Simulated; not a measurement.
# KF6RhRb2, a composed functional: a self-consistent calculation at fixed positions

Program: an electronic-structure code (development build), plane waves with its own PAW datasets. The cell matches entry 1539954 of the Crystallography Open Database, at 1.022 times its volume per atom.

## Input

Lengths are in Å, energies in eV and positions fractional. Keys for the starting density, mixing and convergence are left out.

```yaml
crystal:
  lattice:
    - [0.0, 4.470102, 4.470102]
    - [4.470102, 0.0, 4.470102]
    - [4.470102, 4.470102, 0.0]
  atoms:
    - { symbol: K, position: [0.5, 0.5, 0.5] }
    - { symbol: F, position: [0.776, 0.224, 0.224] }
    - { symbol: F, position: [0.224, 0.776, 0.224] }
    - { symbol: F, position: [0.224, 0.776, 0.776] }
    - { symbol: F, position: [0.776, 0.224, 0.776] }
    - { symbol: F, position: [0.224, 0.224, 0.776] }
    - { symbol: F, position: [0.776, 0.776, 0.224] }
    - { symbol: Rh, position: [0.0, 0.0, 0.0] }
    - { symbol: Rb, position: [0.25, 0.25, 0.25] }
    - { symbol: Rb, position: [0.75, 0.75, 0.75] }
kpoints:
  mp_grid: { grid: [4, 4, 4], shift: [0.0, 0.0, 0.0] }
magnetization:
  spin_polarized: false
scf:
  occupations: { method: cold, width: 0.0254 }
  lower_state_search: "off"
hamiltonian:
  pseudopotentials: { kind: paw }
  xc:
    exchange: { pbe: { weight: 1.0, kappa: 0.676, mu: 0.1725 } }
    correlation: { pbe: { weight: 1.0, beta: 0.0661 } }
basis:
  ecutwfc: 420
```

## Result

- Free energy: -19196.1212 eV per cell, -1919.6121 eV per atom (its zero depends on the PAW datasets)
- Energy extrapolated to zero smearing: -19196.1212 eV per cell
- Valence electrons: 86
- k-points at the start of the run: 8
- Spin: not polarised

Electrons near each atom are the smooth valence density's integral over a sphere (radii in Å: K 1.40, F 0.96, Rh 1.40, Rb 1.40). The spheres may overlap, only waves up to 11 Å⁻¹ are summed, and the values aren't ionic charges.

| Atom | Electrons |
|---|---|
| K 1 | 7.96 |
| F 2 | 6.69 |
| F 3 | 6.69 |
| F 4 | 6.69 |
| F 5 | 6.69 |
| F 6 | 6.69 |
| F 7 | 6.69 |
| Rh 8 | 16.55 |
| Rb 9 | 7.43 |
| Rb 10 | 7.43 |

Long-wave Fourier components of the smooth valence density, as its integral over the cell times exp(-iG·r), in electrons:

| h k l | d, Å | Re | Im |
|---|---|---|---|
| 0 0 1 | 5.162 | 13.4 | 0.00 |
| 0 1 0 | 5.162 | 13.4 | 0.00 |
| 1 0 0 | 5.162 | 13.4 | 0.00 |
| 1 1 1 | 5.162 | 13.4 | 0.00 |
| 0 1 1 | 4.470 | 21.3 | 0.00 |
| 1 0 1 | 4.470 | 21.3 | 0.00 |
| 1 1 0 | 4.470 | 21.3 | 0.00 |
| 1 2 1 | 3.161 | 15.0 | 0.00 |
| 2 1 1 | 3.161 | 15.0 | 0.00 |
| 0 1 -1 | 3.161 | 15.0 | 0.00 |
| 1 0 -1 | 3.161 | 15.0 | 0.00 |
| 1 1 2 | 3.161 | 15.0 | 0.00 |
| 1 -1 0 | 3.161 | 15.0 | 0.00 |
| 0 1 2 | 2.696 | 3.51 | 0.00 |

This state isn't known to be the ground state.
